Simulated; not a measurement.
# Te2SbAg, PBE: a self-consistent calculation at fixed positions

Program: an electronic-structure code (development build), plane waves with its own PAW datasets. The cell is a crystal's, with a point defect. It was generated, and needn't be a real material.

## Input

Lengths are in Å, energies in eV and positions fractional. Keys for the starting density, mixing and convergence are left out.

```yaml
crystal:
  lattice:
    - [4.388644, -0.012944, 0.111151]
    - [-0.012944, 4.159333, 0.117881]
    - [0.157191, 0.166709, 6.075073]
  atoms:
    - { symbol: Te, position: [0.946944, 0.011674, 0.005979] }
    - { symbol: Sb, position: [0.562324, 0.526034, 0.488131] }
    - { symbol: Te, position: [0.012896, 0.992903, 0.482208] }
    - { symbol: Ag, position: [0.498618, 0.462277, 0.053811] }
kpoints:
  mp_grid: { grid: [4, 4, 3], shift: [0.5, 0.0, 0.5] }
magnetization:
  spin_polarized: false
scf:
  occupations: { method: fermi_dirac, width: 0.0111 }
  lower_state_search: "off"
hamiltonian:
  pseudopotentials: { kind: paw }
  xc: pbe
basis:
  ecutwfc: 420
```

## Result

- Free energy: -28034.3842 eV per cell, -7008.5961 eV per atom (its zero depends on the PAW datasets)
- Energy extrapolated to zero smearing: -28034.3832 eV per cell
- Valence electrons: 66
- k-points at the start of the run: 24
- Spin: not polarised

Electrons near each atom are the smooth valence density's integral over a sphere (radii in Å: Te 1.40, Sb 1.40, Ag 1.40). The spheres may overlap, only waves up to 11 Å⁻¹ are summed, and the values aren't ionic charges.

| Atom | Electrons |
|---|---|
| Te 1 | 14.05 |
| Sb 2 | 13.06 |
| Te 3 | 14.10 |
| Ag 4 | 18.01 |

Long-wave Fourier components of the smooth valence density, as the integral over the cell of the density times exp(-iG·r), in electrons:

| h k l | d, Å | Re | Im |
|---|---|---|---|
| 0 0 1 | 6.062 | 3.45 | -8.61 |
| 1 0 0 | 4.384 | -2.47 | 7.18 |
| 0 1 0 | 4.154 | -2.12 | -2.11 |
| 1 0 1 | 3.643 | -4.20 | 4.28 |
| 0 1 1 | 3.520 | -3.85 | -2.29 |
| 1 0 -1 | 3.469 | -4.74 | -3.34 |
| 0 1 -1 | 3.341 | -1.98 | -9.33 |
| 0 0 2 | 3.031 | 37.2 | -5.30 |
| 1 -1 0 | 3.028 | 39.1 | -2.39 |
| 1 1 0 | 3.003 | 38.2 | 0.46 |
| 1 1 1 | 2.776 | 4.22 | 3.96 |
| 1 -1 -1 | 2.715 | 3.23 | 9.33 |
| 1 -1 1 | 2.703 | 1.20 | -1.89 |
| 1 1 -1 | 2.614 | 2.74 | 14.5 |

This state isn't known to be the ground state.
